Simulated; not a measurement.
# K2CuClO2, PBE: a self-consistent calculation at fixed positions

Program: an electronic-structure code (development build), plane waves with its own PAW datasets. The cell is a known structure type with other elements put in, then strained and with its atoms displaced. It was generated, and needn't be a real material.

## Input

Lengths are in Å, energies in eV and positions fractional. Keys for the starting density, mixing and convergence are left out.

```yaml
crystal:
  lattice:
    - [2.054938, 3.889443, -0.084375]
    - [-2.15882, 3.94942, -0.112848]
    - [0.09822, -2.867268, 9.209777]
  atoms:
    - { symbol: K, position: [0.235628, 0.274239, 0.766852] }
    - { symbol: K, position: [0.745947, 0.764693, 0.247289] }
    - { symbol: Cu, position: [0.489204, 0.500651, 0.494978] }
    - { symbol: Cl, position: [0.997059, 0.978012, 0.996862] }
    - { symbol: O, position: [0.419194, 0.443263, 0.311942] }
    - { symbol: O, position: [0.557089, 0.579432, 0.67936] }
kpoints:
  mp_grid: { grid: [5, 5, 2], shift: [0.5, 0.0, 0.5] }
magnetization:
  spin_polarized: false
scf:
  occupations: { method: fermi_dirac, width: 0.0769 }
  lower_state_search: "off"
hamiltonian:
  pseudopotentials: { kind: paw }
  xc: pbe
basis:
  ecutwfc: 420
```

## Result

- Free energy: -11915.4979 eV per cell, -1985.9163 eV per atom (its zero depends on the PAW datasets)
- Energy extrapolated to zero smearing: -11915.3859 eV per cell
- Valence electrons: 56
- k-points at the start of the run: 25
- Spin: not polarised

Electrons near each atom are the smooth valence density's integral over a sphere (radii in Å: K 1.40, Cu 1.40, Cl 1.28, O 0.95). The spheres may overlap, only waves up to 11 Å⁻¹ are summed, and the values aren't ionic charges.

| Atom | Electrons |
|---|---|
| K 1 | 7.86 |
| K 2 | 7.88 |
| Cu 3 | 19.84 |
| Cl 4 | 6.13 |
| O 5 | 5.59 |
| O 6 | 5.57 |

Long-wave Fourier components of the smooth valence density, as its integral over the cell times exp(-iG·r), in electrons:

| h k l | d, Å | Re | Im |
|---|---|---|---|
| 0 0 1 | 9.134 | -15.3 | -0.62 |
| 0 0 2 | 4.567 | 1.33 | 2.04 |
| 1 1 -1 | 3.904 | -21.8 | 0.40 |
| 1 1 0 | 3.712 | 14.7 | 2.51 |
| 0 1 0 | 3.699 | -20.6 | 1.38 |
| 0 1 -1 | 3.653 | 15.6 | 0.15 |
| 1 0 0 | 3.630 | -19.7 | -1.63 |
| 1 0 -1 | 3.556 | 15.7 | -0.29 |
| 1 1 -2 | 3.478 | 32.0 | 0.72 |
| 0 1 1 | 3.241 | 29.3 | -0.74 |
| 1 0 1 | 3.216 | 29.2 | 1.75 |
| 0 1 -2 | 3.150 | -9.07 | 1.04 |
| 1 1 1 | 3.109 | -7.57 | -0.56 |
| 1 0 -2 | 3.068 | -9.73 | -0.32 |

This state isn't known to be the ground state.
